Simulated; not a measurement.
# Tb2Cr2O8, PBE: a self-consistent calculation at fixed positions

Program: an electronic-structure code (development build), plane waves with its own PAW datasets. The cell is disordered. It was generated, and needn't be a real material.

## Input

Lengths are in Å, energies in eV and positions fractional. Keys for the starting density, mixing and convergence are left out.

```yaml
crystal:
  lattice:
    - [4.914224, 0.151755, 0.286199]
    - [0.419171, 5.911557, 0.434298]
    - [-1.057266, 0.340072, 5.849758]
  atoms:
    - { symbol: Tb, position: [0.790566, 0.868394, 0.864868] }
    - { symbol: Tb, position: [0.437489, 0.391713, 0.938709] }
    - { symbol: Cr, position: [0.221964, 0.076758, 0.584403] }
    - { symbol: Cr, position: [0.679374, 0.341207, 0.464784] }
    - { symbol: O, position: [0.206644, 0.030351, 0.101622] }
    - { symbol: O, position: [0.482304, 0.702391, 0.502969] }
    - { symbol: O, position: [0.151571, 0.698182, 0.610222] }
    - { symbol: O, position: [0.542646, 0.036278, 0.271055] }
    - { symbol: O, position: [0.90354, 0.599442, 0.260252] }
    - { symbol: O, position: [0.485119, 0.741187, 0.195218] }
    - { symbol: O, position: [0.120734, 0.334496, 0.264236] }
    - { symbol: O, position: [0.876642, 0.119867, 0.203654] }
kpoints:
  mp_grid: { grid: [4, 3, 3], shift: [0.5, 0.5, 0.0] }
magnetization:
  spin_polarized: false
scf:
  occupations: { method: fermi_dirac }
  lower_state_search: "off"
hamiltonian:
  pseudopotentials: { kind: paw }
  xc: pbe
basis:
  ecutwfc: 420
```

## Result

- Free energy: -31148.9648 eV per cell, -2595.7471 eV per atom (its zero depends on the PAW datasets)
- Energy extrapolated to zero smearing: -31148.0050 eV per cell
- Valence electrons: 114
- k-points at the start of the run: 18
- Spin: not polarised

Electrons near each atom are the smooth valence density's integral over a sphere (radii in Å: Tb 1.40, Cr 1.40, O 0.95). The spheres may overlap, only waves up to 11 Å⁻¹ are summed, and the values aren't ionic charges.

| Atom | Electrons |
|---|---|
| Tb 1 | 16.73 |
| Tb 2 | 16.74 |
| Cr 3 | 12.83 |
| Cr 4 | 12.82 |
| O 5 | 5.36 |
| O 6 | 5.34 |
| O 7 | 5.39 |
| O 8 | 5.37 |
| O 9 | 5.33 |
| O 10 | 5.34 |
| O 11 | 5.38 |
| O 12 | 5.39 |

Long-wave Fourier components of the smooth valence density, as its integral over the cell times exp(-iG·r), in electrons:

| h k l | d, Å | Re | Im |
|---|---|---|---|
| 0 0 1 | 5.862 | -0.57 | -4.92 |
| 0 1 0 | 5.859 | 6.49 | -5.88 |
| 1 0 0 | 4.854 | -12.2 | 1.80 |
| 0 1 1 | 4.443 | -7.63 | 7.96 |
| 1 0 -1 | 4.008 | -6.42 | 5.17 |
| 1 1 0 | 3.982 | 3.51 | 3.21 |
| 0 1 -1 | 3.898 | 9.44 | -0.13 |
| 1 -1 0 | 3.534 | 18.0 | -5.60 |
| 1 0 1 | 3.518 | -0.48 | 2.95 |
| 1 1 -1 | 3.325 | 9.04 | 19.2 |
| 1 -1 -1 | 3.292 | 16.7 | -6.38 |
| 1 1 1 | 3.264 | -22.2 | 24.9 |
| 0 0 2 | 2.931 | 6.27 | 3.76 |
| 0 2 0 | 2.929 | -1.29 | 9.72 |

This state isn't known to be the ground state.
